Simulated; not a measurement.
# Mg2S2, LDA: a self-consistent calculation at fixed positions

Program: an electronic-structure code (development build), plane waves with its own PAW datasets. The cell is a crystal's, with a point defect. It was generated, and needn't be a real material.

## Input

Lengths are in Å, energies in eV and positions fractional. Keys for the starting density, mixing and convergence are left out.

```yaml
crystal:
  lattice:
    - [-5.15486, 2.577092, 2.576769]
    - [2.577521, -0.000176, 2.577127]
    - [2.577394, 2.577068, -4.8e-05]
  atoms:
    - { symbol: Mg, position: [0.267498, 0.772965, 0.774008] }
    - { symbol: S, position: [0.771007, 0.25041, 0.240997] }
    - { symbol: Mg, position: [0.976447, 0.976907, 0.018532] }
    - { symbol: S, position: [0.477304, 0.55434, 0.472199] }
kpoints:
  mp_grid: { grid: [3, 6, 6], shift: [0.0, 0.0, 0.0] }
magnetization:
  spin_polarized: false
scf:
  occupations: { method: fermi_dirac }
  lower_state_search: "off"
hamiltonian:
  pseudopotentials: { kind: paw }
  xc: lda
basis:
  ecutwfc: 420
```

## Result

- Free energy: -5543.5360 eV per cell, -1385.8840 eV per atom (its zero depends on the PAW datasets)
- Energy extrapolated to zero smearing: -5543.5130 eV per cell
- Valence electrons: 32
- k-points at the start of the run: 56
- Spin: not polarised

Electrons near each atom are the smooth valence density's integral over a sphere (radii in Å: Mg 1.40, S 1.32). The spheres may overlap, only waves up to 11 Å⁻¹ are summed, and the values aren't ionic charges.

| Atom | Electrons |
|---|---|
| Mg 1 | 9.26 |
| S 2 | 5.33 |
| Mg 3 | 9.28 |
| S 4 | 5.33 |

Long-wave Fourier components of the smooth valence density, as its integral over the cell times exp(-iG·r), in electrons:

| h k l | d, Å | Re | Im |
|---|---|---|---|
| 1 0 0 | 5.952 | 3.57 | -3.33 |
| 1 -1 -1 | 3.108 | 2.61 | 4.31 |
| 0 1 0 | 3.108 | 5.46 | 6.28 |
| 0 0 1 | 3.108 | 5.62 | 2.95 |
| 1 -1 0 | 2.976 | -0.30 | 1.43 |
| 1 0 -1 | 2.976 | -0.18 | 2.08 |
| 0 1 1 | 2.976 | 0.28 | 1.81 |
| 2 0 0 | 2.976 | -0.16 | 5.41 |
| 2 -1 -1 | 2.577 | 16.4 | 2.46 |
| 1 0 1 | 2.577 | 16.7 | -1.04 |
| 1 1 0 | 2.577 | 16.5 | -0.41 |
| 2 -1 0 | 2.365 | 5.13 | 4.91 |
| 2 0 -1 | 2.365 | 4.21 | 7.24 |
| 1 1 1 | 2.365 | 7.07 | 5.42 |

This state isn't known to be the ground state.
